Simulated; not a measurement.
# Sb5Rb, r2SCAN: a self-consistent calculation at fixed positions

Program: an electronic-structure code (development build), plane waves with its own PAW datasets. The cell is a known structure type with other elements put in, then strained and with its atoms displaced. It was generated, and needn't be a real material.

## Input

Lengths are in Å, energies in eV and positions fractional. Keys for the starting density, mixing and convergence are left out.

```yaml
crystal:
  lattice:
    - [6.501806, -0.054713, 0.12097]
    - [-3.298285, 5.483205, -0.079295]
    - [0.097596, -0.017523, 5.285599]
  atoms:
    - { symbol: Sb, position: [0.355427, 0.662731, 0.00675] }
    - { symbol: Sb, position: [0.665584, 0.316956, 0.989538] }
    - { symbol: Sb, position: [0.479896, 0.988044, 0.492079] }
    - { symbol: Sb, position: [0.510126, 0.495055, 0.520401] }
    - { symbol: Sb, position: [0.004344, 0.503713, 0.505144] }
    - { symbol: Rb, position: [0.005513, 0.004566, 0.981882] }
kpoints:
  mp_grid: { grid: [3, 4, 4], shift: [0.0, 0.0, 0.5] }
magnetization:
  spin_polarized: false
scf:
  occupations: { method: fermi_dirac }
  lower_state_search: "off"
hamiltonian:
  pseudopotentials: { kind: paw }
  xc: r2scan
basis:
  ecutwfc: 500
```

## Result

- Free energy: -35772.7962 eV per cell, -5962.1327 eV per atom (its zero depends on the PAW datasets)
- Energy extrapolated to zero smearing: -35772.7216 eV per cell
- Valence electrons: 84
- k-points at the start of the run: 24
- Spin: not polarised

Electrons near each atom are the smooth valence density's integral over a sphere (radii in Å: Sb 1.40, Rb 1.40). The spheres may overlap, only waves up to 11 Å⁻¹ are summed, and the values aren't ionic charges.

| Atom | Electrons |
|---|---|
| Sb 1 | 13.02 |
| Sb 2 | 13.01 |
| Sb 3 | 13.02 |
| Sb 4 | 12.99 |
| Sb 5 | 12.98 |
| Rb 6 | 7.48 |

Long-wave Fourier components of the smooth valence density, as its integral over the cell times exp(-iG·r), in electrons:

| h k l | d, Å | Re | Im |
|---|---|---|---|
| 1 -1 0 | 5.625 | -17.5 | -0.27 |
| 1 0 0 | 5.542 | -19.6 | -0.42 |
| 0 1 0 | 5.455 | -17.2 | -0.11 |
| 0 0 1 | 5.283 | -5.48 | 2.40 |
| 1 -1 1 | 3.920 | 7.34 | 4.71 |
| 1 0 1 | 3.879 | 2.81 | 1.60 |
| 0 1 -1 | 3.807 | 4.83 | 0.16 |
| 1 -1 -1 | 3.785 | 4.97 | 0.86 |
| 0 1 1 | 3.783 | 6.99 | -3.10 |
| 1 0 -1 | 3.771 | 4.84 | 1.47 |
| 2 -1 0 | 3.249 | 13.3 | -0.40 |
| 1 -2 0 | 3.197 | 13.5 | -1.92 |
| 1 1 0 | 3.151 | 13.6 | -1.98 |
| 2 -1 1 | 2.814 | 28.3 | -7.51 |

This state isn't known to be the ground state.
